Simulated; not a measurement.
# In15, a composed functional: a self-consistent calculation at fixed positions

Program: an electronic-structure code (development build), plane waves with its own PAW datasets. The cell is a slab in vacuum. It was generated, and needn't be a real material.

## Input

Lengths are in Å, energies in eV and positions fractional. Keys for the starting density, mixing and convergence are left out.

```yaml
crystal:
  lattice:
    - [3.220363, 0.0, 0.0]
    - [0.081681, 3.277448, 0.0]
    - [0.0, 0.0, 44.407249]
  atoms:
    - { symbol: In, position: [0.237596, 0.268241, 0.027522] }
    - { symbol: In, position: [0.782373, 0.592065, 0.083416] }
    - { symbol: In, position: [0.266428, 0.156425, 0.134699] }
    - { symbol: In, position: [0.702404, 0.560787, 0.200833] }
    - { symbol: In, position: [0.230088, 0.023364, 0.251351] }
    - { symbol: In, position: [0.765691, 0.49401, 0.304296] }
    - { symbol: In, position: [0.143528, 0.940159, 0.361436] }
    - { symbol: In, position: [0.695333, 0.307274, 0.415428] }
    - { symbol: In, position: [0.171883, 0.806505, 0.470587] }
    - { symbol: In, position: [0.644194, 0.263209, 0.527436] }
    - { symbol: In, position: [0.220519, 0.67646, 0.585521] }
    - { symbol: In, position: [0.691243, 0.056565, 0.639708] }
    - { symbol: In, position: [0.152047, 0.544077, 0.694016] }
    - { symbol: In, position: [0.637233, 0.067934, 0.749468] }
    - { symbol: In, position: [0.145032, 0.498495, 0.805256] }
kpoints:
  mp_grid: { grid: [6, 6, 1], shift: [0.0, 0.5, 0.0] }
magnetization:
  spin_polarized: false
scf:
  occupations: { method: gaussian, width: 0.024 }
  lower_state_search: "off"
hamiltonian:
  pseudopotentials: { kind: paw }
  xc: { exchange: { slater: 0.65, rpbe: 0.35 }, correlation: lda }
basis:
  ecutwfc: 420
```

## Result

- Free energy: -82931.5166 eV per cell, -5528.7678 eV per atom (its zero depends on the PAW datasets)
- Energy extrapolated to zero smearing: -82931.5162 eV per cell
- Valence electrons: 195
- k-points at the start of the run: 18
- Spin: not polarised

Electrons near each atom are the smooth valence density's integral over a sphere (radii in Å: In 1.40). The spheres may overlap, only waves up to 11 Å⁻¹ are summed, and the values aren't ionic charges.

| Atom | Electrons |
|---|---|
| In 1 | 11.37 |
| In 2 | 11.46 |
| In 3 | 11.41 |
| In 4 | 11.42 |
| In 5 | 11.47 |
| In 6 | 11.43 |
| In 7 | 11.43 |
| In 8 | 11.44 |
| In 9 | 11.41 |
| In 10 | 11.40 |
| In 11 | 11.42 |
| In 12 | 11.44 |
| In 13 | 11.42 |
| In 14 | 11.42 |
| In 15 | 11.37 |

Long-wave Fourier components of the smooth valence density, as its integral over the cell times exp(-iG·r), in electrons:

| h k l | d, Å | Re | Im |
|---|---|---|---|
| 0 0 1 | 44.407 | -32.5 | -18.7 |
| 0 0 2 | 22.204 | -17.0 | -27.3 |
| 0 0 3 | 14.802 | 2.80 | -25.2 |
| 0 0 4 | 11.102 | 9.12 | -15.3 |
| 0 0 5 | 8.881 | 5.68 | -8.32 |
| 0 0 6 | 7.401 | -4.85 | 1.15 |
| 0 0 7 | 6.344 | -6.92 | 1.72 |
| 0 0 8 | 5.551 | -0.64 | -4.82 |
| 0 0 9 | 4.934 | 3.89 | -10.6 |
| 0 0 10 | 4.441 | 8.04 | -11.5 |
| 0 0 11 | 4.037 | 1.99 | -7.41 |
| 0 0 12 | 3.701 | -6.28 | -1.17 |
| 0 0 13 | 3.416 | -5.42 | 4.21 |
| 0 1 0 | 3.277 | -8.51 | -10.7 |

This state isn't known to be the ground state.
